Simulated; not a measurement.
# Fe2Sn2Pr, r2SCAN +U: a self-consistent calculation at fixed positions

Program: an electronic-structure code (development build), plane waves with its own PAW datasets. The cell is a known structure type with other elements put in, then strained and with its atoms displaced. It was generated, and needn't be a real material.

## Input

Lengths are in Å, energies in eV and positions fractional. Keys for the starting density, mixing and convergence are left out.

```yaml
crystal:
  lattice:
    - [0.014151, 4.297398, -0.003365]
    - [4.334476, 0.014151, -0.00121]
    - [2.175871, 2.160106, -5.678969]
  atoms:
    - { symbol: Fe, position: [0.666716, 0.282447, 0.565286] }
    - { symbol: Fe, position: [0.21561, 0.763496, 0.510086] }
    - { symbol: Sn, position: [0.366384, 0.29722, 0.252779] }
    - { symbol: Sn, position: [0.646599, 0.553315, 0.784744] }
    - { symbol: Pr, position: [0.997541, 0.978454, 0.97639] }
kpoints:
  mp_grid: { grid: [5, 5, 3], shift: [0.5, 0.0, 0.5] }
magnetization:
  spin_polarized: false
scf:
  occupations: { method: fermi_dirac }
hamiltonian:
  pseudopotentials: { kind: paw }
  xc: r2scan
  hubbard:
    projectors: atomic
    sites:
      - { species: Fe, l: d, u_eff: 2.9 }
      - { species: Pr, l: f, u_eff: 2.75 }
basis:
  ecutwfc: 500
```

## Result

- Free energy: -27987.1127 eV per cell, -5597.4225 eV per atom (its zero depends on the PAW datasets)
- Energy extrapolated to zero smearing: -27987.0644 eV per cell
- Valence electrons: 73
- k-points at the start of the run: 38
- Spin: not polarised

Electrons near each atom are the smooth valence density's integral over a sphere (radii in Å: Fe 1.40, Sn 1.40, Pr 1.40). The spheres may overlap, only waves up to 11 Å⁻¹ are summed, and the values aren't ionic charges.

| Atom | Electrons |
|---|---|
| Fe 1 | 15.84 |
| Fe 2 | 15.70 |
| Sn 3 | 12.54 |
| Sn 4 | 12.87 |
| Pr 5 | 10.37 |

Eigenvalues of the Hubbard occupation matrices (for one spin):

- Fe 1 3d: 0.16 0.78 0.87 0.93 0.95
- Fe 2 3d: 0.32 0.69 0.86 0.91 0.95
- Pr 5 4f: 0.01 0.01 0.01 0.01 0.02 0.02 0.99

Long-wave Fourier components of the smooth valence density, as its integral over the cell times exp(-iG·r), in electrons:

| h k l | d, Å | Re | Im |
|---|---|---|---|
| 0 0 1 | 5.677 | -15.6 | 7.91 |
| 0 1 1 | 4.050 | -1.78 | -5.64 |
| 0 1 0 | 4.049 | -6.31 | -5.08 |
| 1 0 1 | 4.021 | -9.46 | 3.89 |
| 1 0 0 | 4.017 | -8.87 | -0.83 |
| 1 1 1 | 3.062 | -2.34 | 6.90 |
| 1 -1 0 | 3.042 | 0.21 | -19.9 |
| 0 1 2 | 2.852 | 5.62 | 9.39 |
| 0 1 -1 | 2.850 | 10.9 | 5.44 |
| 1 0 2 | 2.842 | 16.1 | -0.87 |
| 0 0 2 | 2.838 | 8.42 | -4.46 |
| 1 0 -1 | 2.838 | 21.8 | 4.22 |
| 1 1 2 | 2.696 | 28.8 | -2.22 |
| 1 1 0 | 2.693 | 24.0 | 4.78 |

This state isn't known to be the ground state.
